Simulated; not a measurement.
# Sr2SbMnO6, PBE +U: a self-consistent calculation at fixed positions

Program: an electronic-structure code (development build), plane waves with its own PAW datasets. The cell is strained, with displaced atoms. It was generated, and needn't be a real material.

## Input

Lengths are in Å, energies in eV and positions fractional. Keys for the starting density, mixing and convergence are left out.

```yaml
crystal:
  lattice:
    - [0.024792, 5.281515, 0.026923]
    - [5.541042, 0.024792, -0.051982]
    - [2.820727, 2.63357, -3.777308]
  atoms:
    - { symbol: Sr, position: [0.258951, 0.77159, 0.4822] }
    - { symbol: Sr, position: [0.762186, 0.261893, 0.484904] }
    - { symbol: Sb, position: [0.004165, 0.001875, 0.998161] }
    - { symbol: Mn, position: [0.495739, 0.497545, 0.000173] }
    - { symbol: O, position: [0.761111, 0.765565, 0.465062] }
    - { symbol: O, position: [0.232596, 0.232278, 0.541301] }
    - { symbol: O, position: [0.265928, 0.264611, 0.95342] }
    - { symbol: O, position: [0.26654, 0.780631, 0.956905] }
    - { symbol: O, position: [0.783141, 0.785584, 0.94916] }
    - { symbol: O, position: [0.77895, 0.263706, 0.955779] }
kpoints:
  mp_grid: { grid: [4, 4, 5], shift: [0.5, 0.0, 0.5] }
magnetization:
  spin_polarized: true
scf:
  occupations: { method: fermi_dirac }
hamiltonian:
  pseudopotentials: { kind: paw }
  xc: pbe
  hubbard:
    projectors: all-electron-ortho-atomic
    sites: [{ species: Mn, l: d, u_eff: 3.66 }]
basis:
  ecutwfc: 420
```

## Result

- Free energy: -20877.2349 eV per cell, -2087.7235 eV per atom (its zero depends on the PAW datasets)
- Energy extrapolated to zero smearing: -20877.2240 eV per cell
- Valence electrons: 86
- k-points at the start of the run: 40
- Spin: collinear
- Total spin moment of the cell: about 4.0 μB

Electrons near each atom are the smooth valence density's integral over a sphere (radii in Å: Sr 1.40, Sb 1.40, Mn 1.40, O 0.95). The spheres may overlap, only waves up to 11 Å⁻¹ are summed, and the values aren't ionic charges. The spin moments are the program's own, from other spheres that don't overlap.

| Atom | Electrons | Spin moment, μB |
|---|---|---|
| Sr 1 | 8.15 | 0.00 |
| Sr 2 | 8.15 | 0.00 |
| Sb 3 | 15.92 | 0.00 |
| Mn 4 | 15.00 | 3.44 |
| O 5 | 5.94 | 0.02 |
| O 6 | 5.98 | 0.01 |
| O 7 | 5.88 | -0.01 |
| O 8 | 5.88 | -0.01 |
| O 9 | 5.85 | -0.01 |
| O 10 | 5.87 | -0.02 |

Eigenvalues of the Hubbard occupation matrices (spin up; spin down):

- Mn 4 3d: 0.58 0.93 1.00 1.00 1.00; 0.07 0.08 0.08 0.16 0.21

Long-wave Fourier components of the smooth valence density, as the integral over the cell of the density times exp(-iG·r), in electrons:

| h k l | d, Å | Re | Im |
|---|---|---|---|
| 0 1 1 | 4.504 | 1.30 | -0.01 |
| 0 1 0 | 4.421 | 1.74 | -0.56 |
| 1 0 0 | 4.345 | 1.00 | -0.74 |
| 1 0 1 | 4.302 | 1.06 | -0.33 |
| 1 1 1 | 3.841 | 20.2 | 1.07 |
| 1 -1 0 | 3.805 | 20.2 | -0.27 |
| 0 0 1 | 3.764 | 19.5 | 4.93 |
| 0 2 1 | 2.770 | 17.8 | -0.65 |
| 1 -1 -1 | 2.704 | 17.4 | -1.07 |
| 1 1 2 | 2.696 | 17.6 | 0.36 |
| 1 1 0 | 2.680 | 17.2 | -1.24 |
| 1 -1 1 | 2.648 | 17.0 | 1.54 |
| 2 0 1 | 2.641 | 16.9 | 0.22 |
| 1 2 2 | 2.349 | -0.63 | -0.79 |

This state isn't known to be the ground state.
